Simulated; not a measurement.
# HCl, PBEsol: a self-consistent calculation at fixed positions

Program: an electronic-structure code (development build), plane waves with its own PAW datasets. The cell is a known structure type with other elements put in, at an estimated volume. It was generated, and needn't be a real material.

## Input

Lengths are in Å, energies in eV and positions fractional. Keys for the starting density, mixing and convergence are left out.

```yaml
crystal:
  lattice:
    - [-2.683884, 2.724952, 0.0]
    - [2.683884, 0.0, 2.929323]
    - [2.683884, 2.724952, 0.0]
  atoms:
    - { symbol: H, position: [0.0, 0.0, 0.0] }
    - { symbol: Cl, position: [0.5, 0.0, 0.5] }
kpoints:
  mp_grid: { grid: [6, 6, 6], shift: [0.0, 0.5, 0.0] }
magnetization:
  spin_polarized: false
scf:
  occupations: { method: fermi_dirac }
  lower_state_search: "off"
hamiltonian:
  pseudopotentials: { kind: paw }
  xc: pbesol
basis:
  ecutwfc: 420
```

## Result

- Free energy: -1074.1118 eV per cell, -537.0559 eV per atom (its zero depends on the PAW datasets)
- Energy extrapolated to zero smearing: -1074.1038 eV per cell
- Valence electrons: 8
- k-points at the start of the run: 42
- Spin: not polarised

Electrons near each atom are the smooth valence density's integral over a sphere (radii in Å: H 0.66, Cl 1.28). The spheres may overlap, only waves up to 11 Å⁻¹ are summed, and the values aren't ionic charges.

| Atom | Electrons |
|---|---|
| H 1 | 0.28 |
| Cl 2 | 5.91 |

Long-wave Fourier components of the smooth valence density, as its integral over the cell times exp(-iG·r), in electrons:

| h k l | d, Å | Re | Im |
|---|---|---|---|
| 0 0 1 | 3.202 | -3.30 | 0.00 |
| 0 1 1 | 3.202 | -3.30 | 0.00 |
| 1 0 0 | 3.202 | -3.30 | 0.00 |
| 1 -1 0 | 3.202 | -3.30 | 0.00 |
| 0 1 0 | 2.929 | 3.65 | 0.00 |
| 1 0 1 | 2.725 | 3.26 | 0.00 |
| 1 -1 -1 | 2.684 | 3.19 | 0.00 |
| 1 1 1 | 1.995 | 1.53 | 0.00 |
| 1 -1 1 | 1.995 | 1.53 | 0.00 |
| 1 -2 -1 | 1.979 | 1.49 | 0.00 |
| 1 0 -1 | 1.979 | 1.49 | 0.00 |
| 0 1 2 | 1.912 | 1.33 | 0.00 |
| 2 -1 0 | 1.912 | 1.33 | 0.00 |
| 0 1 -1 | 1.739 | -0.57 | 0.00 |

This state isn't known to be the ground state.
